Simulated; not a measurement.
# O2NaTl, r2SCAN: a self-consistent calculation at fixed positions

Program: an electronic-structure code (development build), plane waves with its own PAW datasets. The cell matches entry 1538285 of the Crystallography Open Database, at 1.015 times its volume per atom.

## Input

Lengths are in Å, energies in eV and positions fractional. Keys for the starting density, mixing and convergence are left out.

```yaml
crystal:
  lattice:
    - [1.68331685, 0.97186173, 5.52730905]
    - [-1.68331685, 0.97186173, 5.52730905]
    - [0.0, -1.94372345, 5.52730905]
  atoms:
    - { symbol: O, position: [0.25, 0.25, 0.25] }
    - { symbol: O, position: [0.75, 0.75, 0.75] }
    - { symbol: Na, position: [0.5, 0.5, 0.5] }
    - { symbol: Tl, position: [0.0, 0.0, 0.0] }
kpoints:
  mp_grid: { grid: [6, 6, 6], shift: [0.5, 0.5, 0.5] }
magnetization:
  spin_polarized: false
scf:
  occupations: { method: fermi_dirac, width: 0.0351 }
  lower_state_search: "off"
hamiltonian:
  pseudopotentials: { kind: paw }
  xc: r2scan
basis:
  ecutwfc: 500
```

## Result

- Free energy: -14083.8063 eV per cell, -3520.9516 eV per atom (its zero depends on the PAW datasets)
- Energy extrapolated to zero smearing: -14083.8063 eV per cell
- Valence electrons: 34
- k-points at the start of the run: 28
- Spin: not polarised

Electrons near each atom are the smooth valence density's integral over a sphere (radii in Å: O 0.95, Na 1.40, Tl 1.40). The spheres may overlap, only waves up to 11 Å⁻¹ are summed, and the values aren't ionic charges.

| Atom | Electrons |
|---|---|
| O 1 | 5.56 |
| O 2 | 5.56 |
| Na 3 | 8.46 |
| Tl 4 | 11.17 |

Long-wave Fourier components of the smooth valence density, as its integral over the cell times exp(-iG·r), in electrons:

| h k l | d, Å | Re | Im |
|---|---|---|---|
| 1 1 1 | 5.527 | 2.37 | 0.00 |
| 0 0 1 | 2.872 | 0.03 | 0.00 |
| 1 0 0 | 2.872 | 0.03 | 0.00 |
| 0 1 0 | 2.872 | 0.03 | 0.00 |
| 2 2 2 | 2.764 | 4.27 | 0.00 |
| 1 1 0 | 2.751 | 4.23 | 0.00 |
| 0 1 1 | 2.751 | 4.23 | 0.00 |
| 1 0 1 | 2.751 | 4.23 | 0.00 |
| 1 1 2 | 2.385 | 18.7 | 0.00 |
| 2 1 1 | 2.385 | 18.7 | 0.00 |
| 1 2 1 | 2.385 | 18.7 | 0.00 |
| 2 1 2 | 2.190 | -1.09 | 0.00 |
| 2 2 1 | 2.190 | -1.09 | 0.00 |
| 1 2 2 | 2.190 | -1.09 | 0.00 |

This state isn't known to be the ground state.
